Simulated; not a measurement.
# Mo12P4, a composed functional: a self-consistent calculation at fixed positions

Program: an electronic-structure code (development build), plane waves with its own PAW datasets. The cell is a slab in vacuum. It was generated, and needn't be a real material.

## Input

Lengths are in Å, energies in eV and positions fractional. Keys for the starting density, mixing and convergence are left out.

```yaml
crystal:
  lattice:
    - [4.907412, 0.0, 0.0]
    - [2.457048, -7.044088, 0.0]
    - [0.0, 0.0, 18.304203]
  atoms:
    - { symbol: Mo, position: [0.238086, 0.183237, 0.034766] }
    - { symbol: Mo, position: [0.757081, 0.011031, 0.104327] }
    - { symbol: Mo, position: [0.405932, 0.834203, 0.033027] }
    - { symbol: Mo, position: [0.284797, 0.995557, 0.346305] }
    - { symbol: Mo, position: [0.996711, 0.595284, 0.033061] }
    - { symbol: Mo, position: [0.80519, 0.01278, 0.27248] }
    - { symbol: Mo, position: [0.597721, 0.41345, 0.033837] }
    - { symbol: Mo, position: [0.292872, 0.996863, 0.196979] }
    - { symbol: Mo, position: [0.348118, 0.340123, 0.167931] }
    - { symbol: Mo, position: [0.726871, 0.641777, 0.165746] }
    - { symbol: Mo, position: [0.236373, 0.641862, 0.284458] }
    - { symbol: Mo, position: [0.846922, 0.355569, 0.286347] }
    - { symbol: P, position: [0.895854, 0.294772, 0.140732] }
    - { symbol: P, position: [0.211131, 0.693938, 0.149822] }
    - { symbol: P, position: [0.707165, 0.708128, 0.313847] }
    - { symbol: P, position: [0.417232, 0.277507, 0.301816] }
kpoints:
  mp_grid: { grid: [4, 3, 1], shift: [0.5, 0.0, 0.0] }
magnetization:
  spin_polarized: false
scf:
  occupations: { method: fermi_dirac, width: 0.0664 }
  lower_state_search: "off"
hamiltonian:
  pseudopotentials: { kind: paw }
  xc: { exchange: r2scan, correlation: pbe }
basis:
  ecutwfc: 500
```

## Result

- Free energy: -62630.9442 eV per cell, -3914.4340 eV per atom (its zero depends on the PAW datasets)
- Energy extrapolated to zero smearing: -62630.8224 eV per cell
- Valence electrons: 188
- k-points at the start of the run: 6
- Spin: not polarised

Electrons near each atom are the smooth valence density's integral over a sphere (radii in Å: Mo 1.40, P 1.39). The spheres may overlap, only waves up to 11 Å⁻¹ are summed, and the values aren't ionic charges.

| Atom | Electrons |
|---|---|
| Mo 1 | 12.66 |
| Mo 2 | 12.52 |
| Mo 3 | 12.54 |
| Mo 4 | 12.57 |
| Mo 5 | 12.50 |
| Mo 6 | 12.80 |
| Mo 7 | 12.55 |
| Mo 8 | 12.68 |
| Mo 9 | 12.85 |
| Mo 10 | 12.75 |
| Mo 11 | 12.59 |
| Mo 12 | 12.63 |
| P 13 | 5.27 |
| P 14 | 5.12 |
| P 15 | 4.82 |
| P 16 | 5.15 |

Long-wave Fourier components of the smooth valence density, as its integral over the cell times exp(-iG·r), in electrons:

| h k l | d, Å | Re | Im |
|---|---|---|---|
| 0 0 1 | 18.304 | 69.6 | -125 |
| 0 0 2 | 9.152 | -22.1 | -40.2 |
| 0 1 0 | 7.044 | 5.64 | -2.46 |
| 0 1 1 | 6.574 | -10.8 | -9.68 |
| 0 1 -1 | 6.574 | -6.58 | 7.05 |
| 0 0 3 | 6.101 | 30.9 | -5.50 |
| 0 1 2 | 5.582 | -9.89 | 6.95 |
| 0 1 -2 | 5.582 | -6.30 | -4.70 |
| 1 1 0 | 4.635 | -6.54 | -11.5 |
| 1 0 0 | 4.634 | -8.24 | -9.61 |
| 0 1 3 | 4.612 | 0.09 | -1.43 |
| 0 1 -3 | 4.612 | -0.17 | 2.98 |
| 0 0 4 | 4.576 | 20.3 | -41.1 |
| 1 1 1 | 4.493 | -15.3 | -0.08 |

This state isn't known to be the ground state.
